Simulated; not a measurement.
# CsS5P2, PBE: a self-consistent calculation at fixed positions

Program: an electronic-structure code (development build), plane waves with its own PAW datasets. The system is an isolated atom, molecule or cluster in a periodic box.

## Input

Lengths are in Å, energies in eV and positions fractional. Keys for the starting density, mixing and convergence are left out.

```yaml
crystal:
  lattice:
    - [15.815212, 0.0, 0.0]
    - [0.0, 19.034405, 0.0]
    - [0.0, 0.0, 13.948393]
  atoms:
    - { symbol: Cs, position: [0.58644856, 0.45012038, 0.473205069] }
    - { symbol: S, position: [0.650816233, 0.604404357, 0.570876859] }
    - { symbol: P, position: [0.553720939, 0.664898159, 0.532675933] }
    - { symbol: S, position: [0.55592665, 0.709871928, 0.396487588] }
    - { symbol: S, position: [0.608976704, 0.290128072, 0.604082326] }
    - { symbol: S, position: [0.445703226, 0.618632556, 0.545878097] }
    - { symbol: S, position: [0.441597049, 0.322381415, 0.395917674] }
    - { symbol: P, position: [0.349183767, 0.329909884, 0.496695445] }
kpoints:
  mp_grid: { grid: [1, 1, 1], shift: [0.0, 0.0, 0.0] }
magnetization:
  spin_polarized: false
scf:
  occupations: { method: fermi_dirac }
  lower_state_search: "off"
hamiltonian:
  pseudopotentials: { kind: paw }
  xc: pbe
basis:
  ecutwfc: 420
```

## Result

- Free energy: -11688.9121 eV per cell, -1461.1140 eV per atom (its zero depends on the PAW datasets)
- Energy extrapolated to zero smearing: -11688.6119 eV per cell
- Valence electrons: 49
- k-points at the start of the run: 1
- Spin: not polarised

Electrons near each atom are the smooth valence density's integral over a sphere (radii in Å: Cs 1.40, S 1.32, P 1.39). The spheres may overlap, only waves up to 11 Å⁻¹ are summed, and the values aren't ionic charges.

| Atom | Electrons |
|---|---|
| Cs 1 | 6.67 |
| S 2 | 5.36 |
| P 3 | 5.32 |
| S 4 | 5.19 |
| S 5 | 4.85 |
| S 6 | 5.41 |
| S 7 | 5.21 |
| P 8 | 4.20 |

Long-wave Fourier components of the smooth valence density, as its integral over the cell times exp(-iG·r), in electrons:

| h k l | d, Å | Re | Im |
|---|---|---|---|
| 0 1 0 | 19.034 | -27.3 | -0.32 |
| 1 0 0 | 15.815 | -39.0 | 8.60 |
| 0 0 1 | 13.948 | -42.2 | 0.33 |
| 1 1 0 | 12.164 | 16.5 | -6.76 |
| 1 -1 0 | 12.164 | 26.5 | -4.67 |
| 0 1 1 | 11.251 | 24.1 | -1.18 |
| 0 1 -1 | 11.251 | 24.3 | 0.65 |
| 1 0 1 | 10.461 | 30.0 | -6.04 |
| 1 0 -1 | 10.461 | 36.9 | -8.03 |
| 0 2 0 | 9.517 | -9.78 | -2.38 |
| 1 1 1 | 9.168 | -12.9 | 9.73 |
| 1 1 -1 | 9.168 | -16.2 | 3.14 |
| 1 -1 1 | 9.168 | -22.1 | 0.55 |
| 1 -1 -1 | 9.168 | -25.1 | 6.58 |

This state isn't known to be the ground state.
